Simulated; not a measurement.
# Hg2Gd2Cs2Se6, a composed functional: a self-consistent calculation at fixed positions

Program: an electronic-structure code (development build), plane waves with its own PAW datasets. The cell is strained, with displaced atoms. It was generated, and needn't be a real material.

## Input

Lengths are in Å, energies in eV and positions fractional. Keys for the starting density, mixing and convergence are left out.

```yaml
crystal:
  lattice:
    - [4.332199, 0.016708, 0.014452]
    - [2.135092, -8.054311, 0.030274]
    - [-0.037548, 0.032267, -11.189706]
  atoms:
    - { symbol: Hg, position: [0.439552, 0.090085, 0.746113] }
    - { symbol: Hg, position: [0.548265, 0.91314, 0.253632] }
    - { symbol: Gd, position: [0.984749, 0.004395, 0.997177] }
    - { symbol: Gd, position: [0.015458, 0.993159, 0.49921] }
    - { symbol: Cs, position: [0.748773, 0.520178, 0.755366] }
    - { symbol: Cs, position: [0.260741, 0.484468, 0.250882] }
    - { symbol: Se, position: [0.390479, 0.249155, 0.960064] }
    - { symbol: Se, position: [0.650425, 0.75054, 0.464906] }
    - { symbol: Se, position: [0.637806, 0.756861, 0.040799] }
    - { symbol: Se, position: [0.358137, 0.238123, 0.54228] }
    - { symbol: Se, position: [0.043078, 0.885069, 0.758216] }
    - { symbol: Se, position: [0.942958, 0.109913, 0.252744] }
kpoints:
  mp_grid: { grid: [4, 3, 2], shift: [0.5, 0.0, 0.0] }
magnetization:
  spin_polarized: false
scf:
  occupations: { method: fermi_dirac }
  lower_state_search: standard
hamiltonian:
  pseudopotentials: { kind: paw }
  xc: { exchange: r2scan, correlation: pbe }
basis:
  ecutwfc: 500
```

## Result

- Free energy: -90579.8325 eV per cell, -7548.3194 eV per atom (its zero depends on the PAW datasets)
- Energy extrapolated to zero smearing: -90579.6975 eV per cell
- Valence electrons: 190
- k-points at the start of the run: 12
- Spin: not polarised

Electrons near each atom are the smooth valence density's integral over a sphere (radii in Å: Hg 1.40, Gd 1.40, Cs 1.40, Se 1.40). The spheres may overlap, only waves up to 11 Å⁻¹ are summed, and the values aren't ionic charges.

| Atom | Electrons |
|---|---|
| Hg 1 | 18.60 |
| Hg 2 | 18.59 |
| Gd 3 | 15.68 |
| Gd 4 | 15.68 |
| Cs 5 | 6.70 |
| Cs 6 | 6.70 |
| Se 7 | 15.05 |
| Se 8 | 15.06 |
| Se 9 | 15.04 |
| Se 10 | 15.08 |
| Se 11 | 15.12 |
| Se 12 | 15.13 |

Long-wave Fourier components of the smooth valence density, as its integral over the cell times exp(-iG·r), in electrons:

| h k l | d, Å | Re | Im |
|---|---|---|---|
| 0 0 1 | 11.189 | -0.21 | 0.80 |
| 0 1 0 | 8.062 | 74.1 | 0.55 |
| 0 1 -1 | 6.559 | -13.7 | -0.47 |
| 0 1 1 | 6.523 | 11.8 | -0.76 |
| 0 0 2 | 5.595 | 4.74 | 1.80 |
| 0 1 -2 | 4.609 | -7.27 | -0.27 |
| 0 1 2 | 4.584 | -9.14 | 1.40 |
| 1 0 0 | 4.192 | -13.0 | 2.06 |
| 1 1 0 | 4.176 | -20.7 | 2.62 |
| 0 2 0 | 4.031 | 0.95 | -0.86 |
| 1 0 -1 | 3.932 | -19.4 | 3.09 |
| 1 1 -1 | 3.922 | 18.5 | 4.89 |
| 1 0 1 | 3.919 | 16.6 | 3.74 |
| 1 1 1 | 3.902 | -11.2 | 2.96 |

This state isn't known to be the ground state.
